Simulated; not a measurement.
# Se8Al4P4Ag2Cd4Ga2S8, PBE: a self-consistent calculation at fixed positions

Program: an electronic-structure code (development build), plane waves with its own PAW datasets. The cell is a stack of two films. It was generated, and needn't be a real material.

## Input

Lengths are in Å, energies in eV and positions fractional. Keys for the starting density, mixing and convergence are left out.

```yaml
crystal:
  lattice:
    - [6.916087, 0.094759, 0.025627]
    - [0.094539, 6.591653, 0.039621]
    - [0.064795, 0.100409, 17.064295]
  atoms:
    - { symbol: Se, position: [0.180519, 0.209482, 0.42935] }
    - { symbol: Se, position: [0.681653, 0.088581, 0.314565] }
    - { symbol: Se, position: [0.695554, 0.593986, 0.178375] }
    - { symbol: Se, position: [0.188178, 0.715177, 0.067055] }
    - { symbol: Se, position: [0.669547, 0.549351, 0.439565] }
    - { symbol: Se, position: [0.172386, 0.738737, 0.308508] }
    - { symbol: Se, position: [0.162913, 0.227521, 0.19463] }
    - { symbol: Se, position: [0.678475, 0.052915, 0.055676] }
    - { symbol: Al, position: [0.553414, 0.229905, 0.433174] }
    - { symbol: Al, position: [0.059121, 0.076545, 0.30756] }
    - { symbol: Al, position: [0.069397, 0.566706, 0.183788] }
    - { symbol: Al, position: [0.547526, 0.719056, 0.065436] }
    - { symbol: P, position: [0.571182, 0.224411, 0.186149] }
    - { symbol: P, position: [0.057116, 0.061933, 0.070469] }
    - { symbol: P, position: [0.065242, 0.560342, 0.431774] }
    - { symbol: P, position: [0.555122, 0.72301, 0.308762] }
    - { symbol: Ag, position: [0.826676, 0.169813, 0.576138] }
    - { symbol: Ag, position: [0.13795, 0.675289, 0.805704] }
    - { symbol: Cd, position: [0.307604, 0.170007, 0.695675] }
    - { symbol: Cd, position: [0.658942, 0.672507, 0.695122] }
    - { symbol: Cd, position: [0.308732, 0.186095, 0.926612] }
    - { symbol: Cd, position: [0.65721, 0.678888, 0.928211] }
    - { symbol: Ga, position: [0.809272, 0.177916, 0.805718] }
    - { symbol: Ga, position: [0.161185, 0.672894, 0.574869] }
    - { symbol: S, position: [0.659234, 0.069276, 0.695018] }
    - { symbol: S, position: [0.316357, 0.556723, 0.684759] }
    - { symbol: S, position: [0.661854, 0.052194, 0.914635] }
    - { symbol: S, position: [0.306643, 0.5739, 0.932864] }
    - { symbol: S, position: [0.161853, 0.046485, 0.574352] }
    - { symbol: S, position: [0.814402, 0.534247, 0.81262] }
    - { symbol: S, position: [0.13366, 0.061022, 0.811798] }
    - { symbol: S, position: [0.852169, 0.567077, 0.575954] }
kpoints:
  mp_grid: { grid: [3, 3, 1], shift: [0.0, 0.0, 0.0] }
magnetization:
  spin_polarized: false
scf:
  occupations: { method: methfessel_paxton, width: 0.1312 }
  lower_state_search: "off"
hamiltonian:
  pseudopotentials: { kind: paw }
  xc: pbe
basis:
  ecutwfc: 420
```

## Result

- Free energy: -111907.9966 eV per cell, -3497.1249 eV per atom (its zero depends on the PAW datasets)
- Energy extrapolated to zero smearing: -111907.9948 eV per cell
- Valence electrons: 352
- k-points at the start of the run: 5
- Spin: not polarised

Electrons near each atom are the smooth valence density's integral over a sphere (radii in Å: Se 1.40, Al 1.40, P 1.39, Ag 1.40, Cd 1.40, Ga 1.40, S 1.32). The spheres may overlap, only waves up to 11 Å⁻¹ are summed, and the values aren't ionic charges.

| Atom | Electrons |
|---|---|
| Se 1 | 15.03 |
| Se 2 | 15.06 |
| Se 3 | 15.07 |
| Se 4 | 15.09 |
| Se 5 | 14.99 |
| Se 6 | 15.12 |
| Se 7 | 15.21 |
| Se 8 | 15.02 |
| Al 9 | 2.14 |
| Al 10 | 2.31 |
| Al 11 | 2.22 |
| Al 12 | 2.31 |
| P 13 | 4.18 |
| P 14 | 4.20 |
| P 15 | 4.22 |
| P 16 | 4.16 |
| Ag 17 | 18.06 |
| Ag 18 | 18.10 |
| Cd 19 | 18.84 |
| Cd 20 | 18.78 |
| Cd 21 | 18.68 |
| Cd 22 | 18.91 |
| Ga 23 | 12.22 |
| Ga 24 | 12.07 |
| S 25 | 5.42 |
| S 26 | 5.40 |
| S 27 | 5.46 |
| S 28 | 5.33 |
| S 29 | 5.35 |
| S 30 | 5.47 |
| S 31 | 5.43 |
| S 32 | 5.37 |

Long-wave Fourier components of the smooth valence density, as its integral over the cell times exp(-iG·r), in electrons:

| h k l | d, Å | Re | Im |
|---|---|---|---|
| 0 0 1 | 17.063 | 5.89 | 27.7 |
| 0 0 2 | 8.531 | -15.8 | 1.28 |
| 1 0 0 | 6.914 | 0.41 | 0.10 |
| 0 1 0 | 6.589 | 1.19 | 0.16 |
| 1 0 1 | 6.424 | -20.3 | -6.93 |
| 1 0 -1 | 6.392 | -22.2 | -2.38 |
| 0 1 1 | 6.171 | 9.74 | 15.3 |
| 0 1 -1 | 6.123 | 12.8 | 19.3 |
| 0 0 3 | 5.688 | 9.77 | 4.34 |
| 1 0 2 | 5.391 | 4.51 | -2.08 |
| 1 0 -2 | 5.353 | -8.39 | 10.9 |
| 0 1 2 | 5.245 | -0.12 | -7.29 |
| 0 1 -2 | 5.186 | 1.59 | 0.72 |
| 1 1 0 | 4.838 | -8.92 | -7.72 |

This state isn't known to be the ground state.
